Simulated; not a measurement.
# AgO2Cu, PBE: a self-consistent calculation at fixed positions

Program: an electronic-structure code (development build), plane waves with its own PAW datasets. The cell is a slab in vacuum. It was generated, and needn't be a real material.

## Input

Lengths are in Å, energies in eV and positions fractional. Keys for the starting density, mixing and convergence are left out.

```yaml
crystal:
  lattice:
    - [3.17907, 0.0, 0.0]
    - [-1.235378, -6.026259, 0.0]
    - [0.0, 0.0, 19.33757137]
  atoms:
    - { symbol: Ag, position: [0.954919, 0.991484, 0.43955882] }
    - { symbol: O, position: [0.677077, 0.374553, 0.56044118] }
    - { symbol: O, position: [0.8392, 0.690551, 0.45996099] }
    - { symbol: Cu, position: [0.203131, 0.521536, 0.5011377] }
kpoints:
  mp_grid: { grid: [6, 3, 1], shift: [0.0, 0.0, 0.0] }
magnetization:
  spin_polarized: false
scf:
  occupations: { method: gaussian, width: 0.0922 }
  lower_state_search: "off"
hamiltonian:
  pseudopotentials: { kind: paw }
  xc: pbe
efield:
  axis: 3
  dipole_correction: true
basis:
  ecutwfc: 420
```

## Result

- Free energy: -15343.4468 eV per cell, -3835.8617 eV per atom (its zero depends on the PAW datasets)
- Energy extrapolated to zero smearing: -15343.4449 eV per cell
- Valence electrons: 50
- k-points at the start of the run: 10
- Spin: not polarised

Electrons near each atom are the smooth valence density's integral over a sphere (radii in Å: Ag 1.40, O 0.95, Cu 1.40). The spheres may overlap, only waves up to 11 Å⁻¹ are summed, and the values aren't ionic charges.

| Atom | Electrons |
|---|---|
| Ag 1 | 18.11 |
| O 2 | 5.29 |
| O 3 | 5.61 |
| Cu 4 | 18.42 |

Long-wave Fourier components of the smooth valence density, as its integral over the cell times exp(-iG·r), in electrons:

| h k l | d, Å | Re | Im |
|---|---|---|---|
| 0 0 1 | 19.338 | -47.6 | -6.01 |
| 0 0 2 | 9.669 | 40.8 | 10.9 |
| 0 0 3 | 6.446 | -31.2 | -13.9 |
| 0 1 0 | 6.026 | -6.51 | 4.56 |
| 0 1 1 | 5.753 | 10.5 | -11.8 |
| 0 1 -1 | 5.753 | 4.18 | 2.65 |
| 0 1 2 | 5.114 | -15.4 | 17.6 |
| 0 1 -2 | 5.114 | -3.80 | -8.43 |
| 0 0 4 | 4.834 | 20.7 | 14.6 |
| 0 1 3 | 4.402 | 20.2 | -20.8 |
| 0 1 -3 | 4.402 | 5.16 | 11.8 |
| 0 0 5 | 3.868 | -11.0 | -13.3 |
| 0 1 4 | 3.771 | -24.1 | 21.1 |
| 0 1 -4 | 3.771 | -7.71 | -12.4 |

This state isn't known to be the ground state.
